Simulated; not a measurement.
# H4PtNa2, PBE: a self-consistent calculation at fixed positions

Program: an electronic-structure code (development build), plane waves with its own PAW datasets. The cell matches entry 8104240 of the Crystallography Open Database, at 1.002 times its volume per atom.

## Input

Lengths are in Å, energies in eV and positions fractional. Keys for the starting density, mixing and convergence are left out.

```yaml
crystal:
  lattice:
    - [-2.636813, 2.636813, 3.402339]
    - [2.636813, -2.636813, 3.402339]
    - [2.636813, 2.636813, -3.402339]
  atoms:
    - { symbol: H, position: [0.214, 0.214, 0.428] }
    - { symbol: H, position: [0.214, 0.786, 0.0] }
    - { symbol: H, position: [0.786, 0.786, 0.572] }
    - { symbol: H, position: [0.786, 0.214, 0.0] }
    - { symbol: Pt, position: [0.0, 0.0, 0.0] }
    - { symbol: Na, position: [0.75, 0.25, 0.5] }
    - { symbol: Na, position: [0.25, 0.75, 0.5] }
kpoints:
  mp_grid: { grid: [4, 4, 5], shift: [0.0, 0.0, 0.5] }
magnetization:
  spin_polarized: false
scf:
  occupations: { method: fermi_dirac }
  lower_state_search: "off"
hamiltonian:
  pseudopotentials: { kind: paw }
  xc: pbe
basis:
  ecutwfc: 420
```

## Result

- Free energy: -15561.8177 eV per cell, -2223.1168 eV per atom (its zero depends on the PAW datasets)
- Energy extrapolated to zero smearing: -15561.8177 eV per cell
- Valence electrons: 40
- k-points at the start of the run: 27
- Spin: not polarised

Electrons near each atom are the smooth valence density's integral over a sphere (radii in Å: H 0.66, Pt 1.40, Na 1.40). The spheres may overlap, only waves up to 11 Å⁻¹ are summed, and the values aren't ionic charges.

| Atom | Electrons |
|---|---|
| H 1 | 0.74 |
| H 2 | 0.74 |
| H 3 | 0.74 |
| H 4 | 0.74 |
| Pt 5 | 17.54 |
| Na 6 | 8.25 |
| Na 7 | 8.25 |

Long-wave Fourier components of the smooth valence density, as its integral over the cell times exp(-iG·r), in electrons:

| h k l | d, Å | Re | Im |
|---|---|---|---|
| 0 1 0 | 4.168 | 14.5 | 0.00 |
| 0 1 -1 | 4.168 | 14.5 | 0.00 |
| 1 0 0 | 4.168 | 14.5 | 0.00 |
| 1 0 -1 | 4.168 | 14.5 | 0.00 |
| 1 -1 0 | 3.729 | -1.38 | 0.00 |
| 0 0 1 | 3.729 | -1.38 | 0.00 |
| 1 1 -1 | 3.402 | 1.22 | 0.00 |
| 1 -1 -1 | 2.637 | 19.8 | 0.00 |
| 1 -1 1 | 2.637 | 19.8 | 0.00 |
| 0 2 -1 | 2.513 | 21.3 | 0.00 |
| 1 1 0 | 2.513 | 21.3 | 0.00 |
| 2 0 -1 | 2.513 | 21.3 | 0.00 |
| 1 1 -2 | 2.513 | 21.3 | 0.00 |
| 0 1 1 | 2.228 | 7.06 | 0.00 |

This state isn't known to be the ground state.
